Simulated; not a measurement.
# La2Ru4, r2SCANh: a self-consistent calculation at fixed positions

Program: an electronic-structure code (development build), plane waves with its own PAW datasets. The cell is a known structure type with other elements put in, at an estimated volume. It was generated, and needn't be a real material.

## Input

Lengths are in Å, energies in eV and positions fractional. Keys for the starting density, mixing and convergence are left out.

```yaml
crystal:
  lattice:
    - [0.0, 3.799765, 3.799765]
    - [3.799765, 0.0, 3.799765]
    - [3.799765, 3.799765, 0.0]
  atoms:
    - { symbol: La, position: [0.0, 0.0, 0.0] }
    - { symbol: La, position: [0.25, 0.25, 0.25] }
    - { symbol: Ru, position: [0.625, 0.625, 0.625] }
    - { symbol: Ru, position: [0.125, 0.625, 0.625] }
    - { symbol: Ru, position: [0.625, 0.625, 0.125] }
    - { symbol: Ru, position: [0.625, 0.125, 0.625] }
kpoints:
  mp_grid: { grid: [3, 3, 3], shift: [0, 0, 0] }
magnetization:
  spin_polarized: false
scf:
  occupations: { method: fermi_dirac }
hamiltonian:
  pseudopotentials: { kind: paw }
  xc: r2scanh
basis:
  ecutwfc: 500
```

## Result

The hybrid ran on the mesh above. Its free energy and density were then corrected to a 4×4×4 mesh, by adding the change that an r2SCAN run showed between the two meshes.

- Free energy: -36089.6979 eV per cell, -6014.9497 eV per atom (its zero depends on the PAW datasets)
- Valence electrons: 86
- k-points at the start of the run: 4
- Spin: not polarised

Electrons near each atom are the smooth valence density's integral over a sphere (radii in Å: La 1.40, Ru 1.40). The spheres may overlap, only waves up to 11 Å⁻¹ are summed, and the values aren't ionic charges.

| Atom | Electrons |
|---|---|
| La 1 | 8.39 |
| La 2 | 8.39 |
| Ru 3 | 15.30 |
| Ru 4 | 15.30 |
| Ru 5 | 15.30 |
| Ru 6 | 15.30 |

Long-wave Fourier components of the smooth valence density, as its integral over the cell times exp(-iG·r), in electrons:

| h k l | d, Å | Re | Im |
|---|---|---|---|
| 0 0 1 | 4.388 | -11.1 | 11.1 |
| 0 1 0 | 4.388 | -11.1 | 11.1 |
| 1 0 0 | 4.388 | -11.1 | 11.1 |
| 1 1 1 | 4.388 | -11.1 | -11.1 |
| 1 2 1 | 2.687 | 6.26 | 0.00 |
| 2 1 1 | 2.687 | 6.26 | 0.00 |
| 0 1 -1 | 2.687 | 6.26 | 0.00 |
| 1 0 -1 | 2.687 | 6.26 | 0.00 |
| 1 1 2 | 2.687 | 6.26 | 0.00 |
| 1 -1 0 | 2.687 | 6.26 | 0.00 |
| 0 1 2 | 2.291 | 12.3 | 12.3 |
| 0 2 1 | 2.291 | 12.3 | 12.3 |
| 1 0 2 | 2.291 | 12.3 | 12.3 |
| 1 1 -1 | 2.291 | 12.3 | -12.3 |

This state isn't known to be the ground state.
